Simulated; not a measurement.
# Cs4Si2F4, PBE: a self-consistent calculation at fixed positions

Program: an electronic-structure code (development build), plane waves with its own PAW datasets. The cell is a known structure type with other elements put in, at an estimated volume. It was generated, and needn't be a real material.

## Input

Lengths are in Å, energies in eV and positions fractional. Keys for the starting density, mixing and convergence are left out.

```yaml
crystal:
  lattice:
    - [0.0, 0.0, 5.918143]
    - [6.74674, -3.563685, 2.959072]
    - [6.74674, 3.563685, -2.959072]
  atoms:
    - { symbol: Cs, position: [0.3364, 0.0147, 0.6875] }
    - { symbol: Cs, position: [0.6636, 0.9853, 0.3125] }
    - { symbol: Cs, position: [0.1636, 0.6875, 0.0147] }
    - { symbol: Cs, position: [0.8364, 0.3125, 0.9853] }
    - { symbol: Si, position: [0.25, 0.5, 0.5] }
    - { symbol: Si, position: [0.75, 0.5, 0.5] }
    - { symbol: F, position: [0.348, 0.7393, 0.4353] }
    - { symbol: F, position: [0.652, 0.2607, 0.5647] }
    - { symbol: F, position: [0.152, 0.4353, 0.7393] }
    - { symbol: F, position: [0.848, 0.5647, 0.2607] }
kpoints:
  mp_grid: { grid: [4, 3, 3], shift: [0.0, 0.0, 0.0] }
magnetization:
  spin_polarized: false
scf:
  occupations: { method: tetrahedron }
  lower_state_search: "off"
hamiltonian:
  pseudopotentials: { kind: paw }
  xc: pbe
basis:
  ecutwfc: 420
```

## Result

- Free energy: -27185.5983 eV per cell, -2718.5598 eV per atom (its zero depends on the PAW datasets)
- Valence electrons: 72
- k-points at the start of the run: 14
- Spin: not polarised

Electrons near each atom are the smooth valence density's integral over a sphere (radii in Å: Cs 1.40, Si 1.40, F 0.96). The spheres may overlap, only waves up to 11 Å⁻¹ are summed, and the values aren't ionic charges.

| Atom | Electrons |
|---|---|
| Cs 1 | 6.70 |
| Cs 2 | 6.70 |
| Cs 3 | 6.70 |
| Cs 4 | 6.70 |
| Si 5 | 3.03 |
| Si 6 | 3.03 |
| F 7 | 6.64 |
| F 8 | 6.64 |
| F 9 | 6.64 |
| F 10 | 6.64 |

Long-wave Fourier components of the smooth valence density, as its integral over the cell times exp(-iG·r), in electrons:

| h k l | d, Å | Re | Im |
|---|---|---|---|
| 0 1 1 | 6.747 | 10.3 | 0.00 |
| 0 0 1 | 6.302 | -11.0 | 0.00 |
| 0 1 0 | 6.302 | -11.0 | 0.00 |
| 0 1 2 | 3.804 | -10.8 | 0.00 |
| 0 2 1 | 3.804 | -10.8 | 0.00 |
| 1 0 -2 | 3.774 | -3.51 | 0.00 |
| 1 1 1 | 3.774 | -3.50 | 0.00 |
| 1 2 0 | 3.774 | 3.51 | 0.00 |
| 1 -1 -1 | 3.774 | 3.50 | 0.00 |
| 0 1 -1 | 3.564 | -12.6 | 0.00 |
| 0 2 2 | 3.373 | -23.3 | 0.00 |
| 0 0 2 | 3.151 | 0.20 | 0.00 |
| 0 2 0 | 3.151 | 0.20 | 0.00 |
| 1 0 1 | 2.978 | 19.2 | 0.00 |

This state isn't known to be the ground state.
